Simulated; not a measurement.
# ZrCl6Cs2, r2SCAN: a self-consistent calculation at fixed positions

Program: an electronic-structure code (development build), plane waves with its own PAW datasets. The cell is a known structure type with other elements put in, at an estimated volume. It was generated, and needn't be a real material.

## Input

Lengths are in Å, energies in eV and positions fractional. Keys for the starting density, mixing and convergence are left out.

```yaml
crystal:
  lattice:
    - [7.596573, 0.0, 0.0]
    - [-3.798286, 6.578827, 0.0]
    - [0.0, 0.0, 6.02418]
  atoms:
    - { symbol: Zr, position: [0.0, 0.0, 0.0] }
    - { symbol: Cl, position: [0.178, 0.822, 0.256] }
    - { symbol: Cl, position: [0.178, 0.356, 0.256] }
    - { symbol: Cl, position: [0.644, 0.822, 0.256] }
    - { symbol: Cl, position: [0.822, 0.178, 0.744] }
    - { symbol: Cl, position: [0.356, 0.178, 0.744] }
    - { symbol: Cl, position: [0.822, 0.644, 0.744] }
    - { symbol: Cs, position: [0.3333, 0.6667, 0.75] }
    - { symbol: Cs, position: [0.6667, 0.3333, 0.25] }
kpoints:
  mp_grid: { grid: [3, 3, 3], shift: [0.0, 0.0, 0.5] }
magnetization:
  spin_polarized: false
scf:
  occupations: { method: fermi_dirac }
  lower_state_search: "off"
hamiltonian:
  pseudopotentials: { kind: paw }
  xc: r2scan
basis:
  ecutwfc: 500
```

## Result

- Free energy: -22086.1168 eV per cell, -2454.0130 eV per atom (its zero depends on the PAW datasets)
- Energy extrapolated to zero smearing: -22086.1168 eV per cell
- Valence electrons: 72
- k-points at the start of the run: 10
- Spin: not polarised

Electrons near each atom are the smooth valence density's integral over a sphere (radii in Å: Zr 1.40, Cl 1.28, Cs 1.40). The spheres may overlap, only waves up to 11 Å⁻¹ are summed, and the values aren't ionic charges.

| Atom | Electrons |
|---|---|
| Zr 1 | 9.33 |
| Cl 2 | 6.15 |
| Cl 3 | 6.15 |
| Cl 4 | 6.15 |
| Cl 5 | 6.15 |
| Cl 6 | 6.15 |
| Cl 7 | 6.15 |
| Cs 8 | 6.67 |
| Cs 9 | 6.67 |

Long-wave Fourier components of the smooth valence density, as the integral over the cell of the density times exp(-iG·r), in electrons:

| h k l | d, Å | Re | Im |
|---|---|---|---|
| 1 0 0 | 6.579 | 5.99 | 0.00 |
| 0 1 0 | 6.579 | 5.99 | 0.00 |
| 1 -1 0 | 6.579 | 5.99 | 0.00 |
| 0 0 1 | 6.024 | 8.00 | 0.00 |
| 0 1 1 | 4.443 | 9.16 | 0.00 |
| 0 1 -1 | 4.443 | 6.27 | 0.00 |
| 1 0 1 | 4.443 | 6.27 | 0.00 |
| 1 0 -1 | 4.443 | 9.16 | 0.00 |
| 1 -1 1 | 4.443 | 9.16 | 0.00 |
| 1 -1 -1 | 4.443 | 6.27 | 0.00 |
| 1 1 0 | 3.798 | 6.90 | 0.00 |
| 2 -1 0 | 3.798 | 6.90 | 0.00 |
| 1 -2 0 | 3.798 | 6.90 | 0.00 |
| 2 0 0 | 3.289 | -9.03 | 0.00 |

This state isn't known to be the ground state.
